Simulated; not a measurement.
# Dy4As4, PBE: a self-consistent calculation at fixed positions

Program: an electronic-structure code (development build), plane waves with its own PAW datasets. The cell is disordered. It was generated, and needn't be a real material.

## Input

Lengths are in Å, energies in eV and positions fractional. Keys for the starting density, mixing and convergence are left out.

```yaml
crystal:
  lattice:
    - [6.603631, -0.770064, -0.123574]
    - [-0.683916, 5.664953, 0.59017]
    - [-0.188227, 0.518398, 6.035635]
  atoms:
    - { symbol: Dy, position: [0.939759, 0.933454, 0.325198] }
    - { symbol: Dy, position: [0.300176, 0.155552, 0.912129] }
    - { symbol: Dy, position: [0.787111, 0.448922, 0.053005] }
    - { symbol: Dy, position: [0.456498, 0.974492, 0.457312] }
    - { symbol: As, position: [0.857554, 0.961475, 0.795942] }
    - { symbol: As, position: [0.057621, 0.502738, 0.662238] }
    - { symbol: As, position: [0.415803, 0.675865, 0.966372] }
    - { symbol: As, position: [0.204881, 0.437571, 0.307687] }
kpoints:
  mp_grid: { grid: [3, 4, 3], shift: [0.0, 0.0, 0.0] }
magnetization:
  spin_polarized: false
scf:
  occupations: { method: fermi_dirac }
  lower_state_search: "off"
hamiltonian:
  pseudopotentials: { kind: paw }
  xc: pbe
basis:
  ecutwfc: 420
```

## Result

- Free energy: -61835.7280 eV per cell, -7729.4660 eV per atom (its zero depends on the PAW datasets)
- Energy extrapolated to zero smearing: -61834.2211 eV per cell
- Valence electrons: 140
- k-points at the start of the run: 19
- Spin: not polarised

Electrons near each atom are the smooth valence density's integral over a sphere (radii in Å: Dy 1.40, As 1.40). The spheres may overlap, only waves up to 11 Å⁻¹ are summed, and the values aren't ionic charges.

| Atom | Electrons |
|---|---|
| Dy 1 | 17.93 |
| Dy 2 | 17.94 |
| Dy 3 | 17.90 |
| Dy 4 | 17.86 |
| As 5 | 13.96 |
| As 6 | 13.95 |
| As 7 | 14.00 |
| As 8 | 14.04 |

Long-wave Fourier components of the smooth valence density, as its integral over the cell times exp(-iG·r), in electrons:

| h k l | d, Å | Re | Im |
|---|---|---|---|
| 1 0 0 | 6.463 | 11.4 | -12.0 |
| 0 0 1 | 5.949 | 11.8 | -2.00 |
| 0 1 0 | 5.483 | 7.29 | 0.29 |
| 1 -1 0 | 4.749 | 0.33 | 8.12 |
| 0 1 1 | 4.457 | -17.9 | -4.97 |
| 1 0 -1 | 4.411 | -9.85 | 7.23 |
| 1 0 1 | 4.344 | -6.64 | 5.33 |
| 1 -1 -1 | 4.061 | 16.1 | -9.19 |
| 1 1 0 | 3.778 | -19.1 | 3.10 |
| 0 1 -1 | 3.709 | -19.4 | -10.0 |
| 1 -1 1 | 3.439 | 13.5 | -15.3 |
| 1 1 1 | 3.372 | 16.3 | -31.5 |
| 2 0 0 | 3.232 | 0.29 | 36.8 |
| 2 -1 0 | 3.111 | 29.5 | 5.70 |

This state isn't known to be the ground state.
